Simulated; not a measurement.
# InKCs2F6, HSE06: a self-consistent calculation at fixed positions

Program: an electronic-structure code (development build), plane waves with its own PAW datasets. The cell is a known structure type with other elements put in, then strained and with its atoms displaced. It was generated, and needn't be a real material.

## Input

Lengths are in Å, energies in eV and positions fractional. Keys for the starting density, mixing and convergence are left out.

```yaml
crystal:
  lattice:
    - [-0.304173, 4.514998, 4.43169]
    - [4.3374, -0.229896, 4.357413]
    - [4.175165, 4.278486, -0.067661]
  atoms:
    - { symbol: In, position: [6.5e-05, 0.994405, 0.001056] }
    - { symbol: K, position: [0.504604, 0.51653, 0.477662] }
    - { symbol: Cs, position: [0.241334, 0.2409, 0.256622] }
    - { symbol: Cs, position: [0.730675, 0.7674, 0.749176] }
    - { symbol: F, position: [0.212721, 0.20607, 0.79336] }
    - { symbol: F, position: [0.81069, 0.778747, 0.192887] }
    - { symbol: F, position: [0.801857, 0.203713, 0.208922] }
    - { symbol: F, position: [0.219206, 0.790321, 0.784035] }
    - { symbol: F, position: [0.223443, 0.775097, 0.224688] }
    - { symbol: F, position: [0.787225, 0.216753, 0.774177] }
kpoints:
  mp_grid: { grid: [2, 2, 2], shift: [0, 0, 0] }
magnetization:
  spin_polarized: false
scf:
  occupations: { method: fermi_dirac }
hamiltonian:
  pseudopotentials: { kind: paw }
  xc: hse06
basis:
  ecutwfc: 420
```

## Result

The hybrid ran on the mesh above. Its free energy and density were then corrected to a 4×4×4 mesh, by adding the change that a PBE run showed between the two meshes.

- Free energy: -23348.9198 eV per cell, -2334.8920 eV per atom (its zero depends on the PAW datasets)
- Valence electrons: 82
- k-points at the start of the run: 8
- Spin: not polarised

Electrons near each atom are the smooth valence density's integral over a sphere (radii in Å: In 1.40, K 1.40, Cs 1.40, F 0.96). The spheres may overlap, only waves up to 11 Å⁻¹ are summed, and the values aren't ionic charges.

| Atom | Electrons |
|---|---|
| In 1 | 13.24 |
| K 2 | 7.91 |
| Cs 3 | 6.71 |
| Cs 4 | 6.71 |
| F 5 | 6.83 |
| F 6 | 6.88 |
| F 7 | 6.86 |
| F 8 | 6.85 |
| F 9 | 6.80 |
| F 10 | 6.79 |

Long-wave Fourier components of the smooth valence density, as its integral over the cell times exp(-iG·r), in electrons:

| h k l | d, Å | Re | Im |
|---|---|---|---|
| 1 0 0 | 5.370 | 12.9 | -0.48 |
| 0 1 0 | 5.250 | 13.2 | 1.32 |
| 0 0 1 | 5.005 | 12.1 | -0.76 |
| 1 1 1 | 4.902 | 11.1 | 0.16 |
| 1 0 1 | 4.493 | 19.4 | -0.67 |
| 1 1 0 | 4.427 | 20.4 | -1.62 |
| 0 1 1 | 4.389 | 20.1 | 2.05 |
| 1 -1 0 | 3.317 | 11.4 | 1.02 |
| 1 0 -1 | 3.168 | 11.9 | 1.40 |
| 0 1 -1 | 3.155 | 10.4 | -1.33 |
| 2 1 1 | 3.152 | 10.5 | 0.87 |
| 1 2 1 | 3.068 | 10.4 | -0.27 |
| 1 1 2 | 2.988 | 9.14 | 1.77 |
| 2 0 1 | 2.789 | 3.34 | -0.66 |

This state isn't known to be the ground state.
